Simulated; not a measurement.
# Cd6Pd, r2SCAN: a self-consistent calculation at fixed positions

Program: an electronic-structure code (development build), plane waves with its own PAW datasets. The system is an isolated atom, molecule or cluster in a periodic box.

## Input

Lengths are in Å, energies in eV and positions fractional. Keys for the starting density, mixing and convergence are left out.

```yaml
crystal:
  lattice:
    - [15.45013, 0.0, 0.0]
    - [0.0, 15.45013, 0.0]
    - [0.0, 0.0, 15.45013]
  atoms:
    - { symbol: Cd, position: [0.438469859, 0.393426744, 0.374653698] }
    - { symbol: Cd, position: [0.438469859, 0.393426744, 0.625346302] }
    - { symbol: Cd, position: [0.623060282, 0.5, 0.374653698] }
    - { symbol: Cd, position: [0.623060282, 0.5, 0.625346302] }
    - { symbol: Cd, position: [0.438469859, 0.606573256, 0.374653698] }
    - { symbol: Pd, position: [0.5, 0.5, 0.5] }
    - { symbol: Cd, position: [0.438469859, 0.606573256, 0.625346302] }
kpoints:
  mp_grid: { grid: [1, 1, 1], shift: [0.0, 0.0, 0.0] }
magnetization:
  spin_polarized: false
scf:
  occupations: { method: gaussian, width: 0.0333 }
  lower_state_search: "off"
hamiltonian:
  pseudopotentials: { kind: paw }
  xc: r2scan
basis:
  ecutwfc: 500
```

## Result

- Free energy: -56589.1665 eV per cell, -8084.1666 eV per atom (its zero depends on the PAW datasets)
- Energy extrapolated to zero smearing: -56589.1665 eV per cell
- Valence electrons: 138
- k-points at the start of the run: 1
- Spin: not polarised

Electrons near each atom are the smooth valence density's integral over a sphere (radii in Å: Cd 1.40, Pd 1.40). The spheres may overlap, only waves up to 11 Å⁻¹ are summed, and the values aren't ionic charges.

| Atom | Electrons |
|---|---|
| Cd 1 | 18.64 |
| Cd 2 | 18.64 |
| Cd 3 | 18.64 |
| Cd 4 | 18.64 |
| Cd 5 | 18.64 |
| Pd 6 | 17.29 |
| Cd 7 | 18.64 |

Long-wave Fourier components of the smooth valence density, as its integral over the cell times exp(-iG·r), in electrons:

| h k l | d, Å | Re | Im |
|---|---|---|---|
| 0 0 1 | 15.450 | -101 | 0.00 |
| 0 1 0 | 15.450 | -119 | 0.00 |
| 1 0 0 | 15.450 | -119 | -2.19 |
| 0 1 1 | 10.925 | 87.4 | 0.00 |
| 0 1 -1 | 10.925 | 87.4 | 0.00 |
| 1 0 1 | 10.925 | 87.3 | 1.51 |
| 1 0 -1 | 10.925 | 87.3 | 1.51 |
| 1 1 0 | 10.925 | 101 | -4.14 |
| 1 -1 0 | 10.925 | 101 | -4.14 |
| 1 1 1 | 8.920 | -75.1 | 2.86 |
| 1 1 -1 | 8.920 | -75.1 | 2.86 |
| 1 -1 1 | 8.920 | -75.1 | 2.86 |
| 1 -1 -1 | 8.920 | -75.1 | 2.86 |
| 0 0 2 | 7.725 | 16.4 | 0.00 |

This state isn't known to be the ground state.
